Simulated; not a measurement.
# Tl2Sb2Se4, r2SCAN: a self-consistent calculation at fixed positions

Program: an electronic-structure code (development build), plane waves with its own PAW datasets. The cell is a known structure type with other elements put in, then strained and with its atoms displaced. It was generated, and needn't be a real material.

## Input

Lengths are in Å, energies in eV and positions fractional. Keys for the starting density, mixing and convergence are left out.

```yaml
crystal:
  lattice:
    - [0.008277, -0.033964, 6.39009]
    - [4.13928, -4.122006, 3.22155]
    - [4.097786, 4.088789, -3.211163]
  atoms:
    - { symbol: Tl, position: [0.243114, 0.976893, 0.990303] }
    - { symbol: Tl, position: [0.746592, 0.964041, 0.973663] }
    - { symbol: Sb, position: [0.741223, 0.508736, 0.483514] }
    - { symbol: Sb, position: [0.219742, 0.525875, 0.492904] }
    - { symbol: Se, position: [0.68667, 0.477468, 0.804465] }
    - { symbol: Se, position: [0.16622, 0.184242, 0.51224] }
    - { symbol: Se, position: [0.359083, 0.457104, 0.191693] }
    - { symbol: Se, position: [0.818143, 0.831135, 0.483141] }
kpoints:
  mp_grid: { grid: [4, 3, 3], shift: [0.5, 0.0, 0.0] }
magnetization:
  spin_polarized: false
scf:
  occupations: { method: fermi_dirac }
  lower_state_search: "off"
hamiltonian:
  pseudopotentials: { kind: paw }
  xc: r2scan
basis:
  ecutwfc: 500
```

## Result

- Free energy: -57825.2534 eV per cell, -7228.1567 eV per atom (its zero depends on the PAW datasets)
- Energy extrapolated to zero smearing: -57825.1875 eV per cell
- Valence electrons: 120
- k-points at the start of the run: 18
- Spin: not polarised

Electrons near each atom are the smooth valence density's integral over a sphere (radii in Å: Tl 1.40, Sb 1.40, Se 1.40). The spheres may overlap, only waves up to 11 Å⁻¹ are summed, and the values aren't ionic charges.

| Atom | Electrons |
|---|---|
| Tl 1 | 11.19 |
| Tl 2 | 11.20 |
| Sb 3 | 13.50 |
| Sb 4 | 13.44 |
| Se 5 | 15.20 |
| Se 6 | 15.17 |
| Se 7 | 15.26 |
| Se 8 | 15.30 |

Long-wave Fourier components of the smooth valence density, as the integral over the cell of the density times exp(-iG·r), in electrons:

| h k l | d, Å | Re | Im |
|---|---|---|---|
| 0 1 0 | 5.826 | -19.1 | 0.23 |
| 0 0 1 | 5.779 | -22.3 | 0.26 |
| 1 1 -1 | 5.061 | -2.89 | -1.15 |
| 1 1 0 | 5.055 | -4.52 | 0.64 |
| 1 0 -1 | 5.043 | 1.14 | -3.39 |
| 1 0 0 | 5.009 | 0.41 | 2.84 |
| 0 1 1 | 4.118 | 19.4 | 2.58 |
| 0 1 -1 | 4.088 | 18.7 | -3.19 |
| 1 2 0 | 3.205 | -32.9 | -1.67 |
| 1 2 -1 | 3.200 | 38.4 | 2.62 |
| 2 1 -1 | 3.195 | 11.9 | -4.42 |
| 1 -1 -1 | 3.186 | -30.4 | 2.77 |
| 1 0 -2 | 3.183 | 39.1 | -3.69 |
| 1 1 -2 | 3.181 | -31.1 | -0.25 |

This state isn't known to be the ground state.
